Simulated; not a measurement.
# Sb3Ce3Rh3, a composed functional: a self-consistent calculation at fixed positions

Program: an electronic-structure code (development build), plane waves with its own PAW datasets. The cell is a known structure type with other elements put in, at an estimated volume. It was generated, and needn't be a real material.

## Input

Lengths are in Å, energies in eV and positions fractional. Keys for the starting density, mixing and convergence are left out.

```yaml
crystal:
  lattice:
    - [3.857832, 6.681958, 0.0]
    - [-3.857832, 6.681958, 0.0]
    - [0.0, 0.0, 4.025294]
  atoms:
    - { symbol: Sb, position: [0.2487, 0.7513, 0.5] }
    - { symbol: Sb, position: [0.7513, 0.0, 0.5] }
    - { symbol: Sb, position: [0.0, 0.2487, 0.5] }
    - { symbol: Ce, position: [0.5868, 0.4132, 0.0] }
    - { symbol: Ce, position: [0.4132, 0.0, 0.0] }
    - { symbol: Ce, position: [0.0, 0.5868, 0.0] }
    - { symbol: Rh, position: [0.3333, 0.3334, 0.5] }
    - { symbol: Rh, position: [0.6667, 0.6666, 0.5] }
    - { symbol: Rh, position: [0.0, 0.0, 0.0] }
kpoints:
  mp_grid: { grid: [3, 3, 5], shift: [0.0, 0.0, 0.0] }
magnetization:
  spin_polarized: false
scf:
  occupations: { method: cold, width: 0.0136 }
  lower_state_search: standard
hamiltonian:
  pseudopotentials: { kind: paw }
  xc: { exchange: r2scan, correlation: pbe }
basis:
  ecutwfc: 500
```

## Result

- Free energy: -58515.0566 eV per cell, -6501.6730 eV per atom (its zero depends on the PAW datasets)
- Energy extrapolated to zero smearing: -58515.0560 eV per cell
- Valence electrons: 132
- k-points at the start of the run: 12
- Spin: not polarised

Electrons near each atom are the smooth valence density's integral over a sphere (radii in Å: Sb 1.40, Ce 1.40, Rh 1.40). The spheres may overlap, only waves up to 11 Å⁻¹ are summed, and the values aren't ionic charges.

| Atom | Electrons |
|---|---|
| Sb 1 | 13.20 |
| Sb 2 | 13.19 |
| Sb 3 | 13.20 |
| Ce 4 | 9.30 |
| Ce 5 | 9.30 |
| Ce 6 | 9.30 |
| Rh 7 | 16.24 |
| Rh 8 | 16.24 |
| Rh 9 | 16.35 |

Long-wave Fourier components of the smooth valence density, as its integral over the cell times exp(-iG·r), in electrons:

| h k l | d, Å | Re | Im |
|---|---|---|---|
| 0 1 0 | 6.682 | 6.56 | 0.00 |
| 1 1 0 | 6.682 | 6.57 | 0.00 |
| 1 0 0 | 6.682 | 6.57 | 0.00 |
| 0 0 1 | 4.025 | -25.6 | 0.00 |
| 1 2 0 | 3.858 | 20.0 | 8.70 |
| 1 -1 0 | 3.858 | 20.0 | 8.70 |
| 2 1 0 | 3.858 | 20.0 | -8.70 |
| 0 1 1 | 3.448 | 10.0 | 0.00 |
| 0 1 -1 | 3.448 | 10.0 | 0.00 |
| 1 0 1 | 3.448 | 9.98 | 0.00 |
| 1 0 -1 | 3.448 | 9.98 | 0.00 |
| 1 1 1 | 3.448 | 9.98 | 0.00 |
| 1 1 -1 | 3.448 | 9.98 | 0.00 |
| 0 2 0 | 3.341 | 0.56 | 0.00 |

This state isn't known to be the ground state.
